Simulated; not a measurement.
# BaYb2NiO5, PBE: a self-consistent calculation at fixed positions

Program: an electronic-structure code (development build), plane waves with its own PAW datasets. The cell matches entry 1006060 of the Crystallography Open Database, at 1.029 times its volume per atom.

## Input

Lengths are in Å, energies in eV and positions fractional. Keys for the starting density, mixing and convergence are left out.

```yaml
crystal:
  lattice:
    - [0.0, 5.76145, 0.0]
    - [3.780761, 0.0, 0.0]
    - [1.890381, 2.880725, -5.572979]
  atoms:
    - { symbol: Ba, position: [0.5, 0.5, 0.0] }
    - { symbol: Yb, position: [0.20323, 0.70323, 0.59354] }
    - { symbol: Yb, position: [0.79677, 0.29677, 0.40646] }
    - { symbol: Ni, position: [0.0, 0.0, 0.0] }
    - { symbol: O, position: [0.3897, 0.1504, 0.6992] }
    - { symbol: O, position: [0.9111, 0.1504, 0.6992] }
    - { symbol: O, position: [0.6103, 0.8496, 0.3008] }
    - { symbol: O, position: [0.0889, 0.8496, 0.3008] }
    - { symbol: O, position: [0.0, 0.5, 0.0] }
kpoints:
  mp_grid: { grid: [4, 5, 3], shift: [0.5, 0.0, 0.0] }
magnetization:
  spin_polarized: false
scf:
  occupations: { method: fermi_dirac }
  lower_state_search: "off"
hamiltonian:
  pseudopotentials: { kind: paw }
  xc: pbe
basis:
  ecutwfc: 420
```

## Result

- Free energy: -42225.4389 eV per cell, -4691.7154 eV per atom (its zero depends on the PAW datasets)
- Energy extrapolated to zero smearing: -42225.1887 eV per cell
- Valence electrons: 106
- k-points at the start of the run: 30
- Spin: not polarised

Electrons near each atom are the smooth valence density's integral over a sphere (radii in Å: Ba 1.40, Yb 1.40, Ni 1.38, O 0.95). The spheres may overlap, only waves up to 11 Å⁻¹ are summed, and the values aren't ionic charges.

| Atom | Electrons |
|---|---|
| Ba 1 | 7.38 |
| Yb 2 | 22.21 |
| Yb 3 | 22.21 |
| Ni 4 | 18.00 |
| O 5 | 5.65 |
| O 6 | 5.65 |
| O 7 | 5.65 |
| O 8 | 5.65 |
| O 9 | 5.76 |

Long-wave Fourier components of the smooth valence density, as its integral over the cell times exp(-iG·r), in electrons:

| h k l | d, Å | Re | Im |
|---|---|---|---|
| 0 0 1 | 5.573 | -13.0 | 0.00 |
| 1 0 0 | 5.118 | 27.7 | 0.00 |
| 1 0 1 | 5.118 | 27.7 | 0.00 |
| 0 1 1 | 3.580 | 6.29 | 0.00 |
| 0 1 0 | 3.580 | 6.29 | 0.00 |
| 1 1 1 | 3.161 | -19.8 | 0.00 |
| 1 -1 0 | 3.161 | -19.8 | 0.00 |
| 1 0 2 | 3.122 | -12.5 | 0.00 |
| 1 0 -1 | 3.122 | -12.5 | 0.00 |
| 2 0 1 | 2.881 | 35.2 | 0.00 |
| 0 0 2 | 2.787 | 18.5 | 0.00 |
| 1 1 2 | 2.749 | 37.1 | 0.00 |
| 1 -1 -1 | 2.749 | 37.1 | 0.00 |
| 1 1 0 | 2.749 | 37.1 | 0.00 |

This state isn't known to be the ground state.
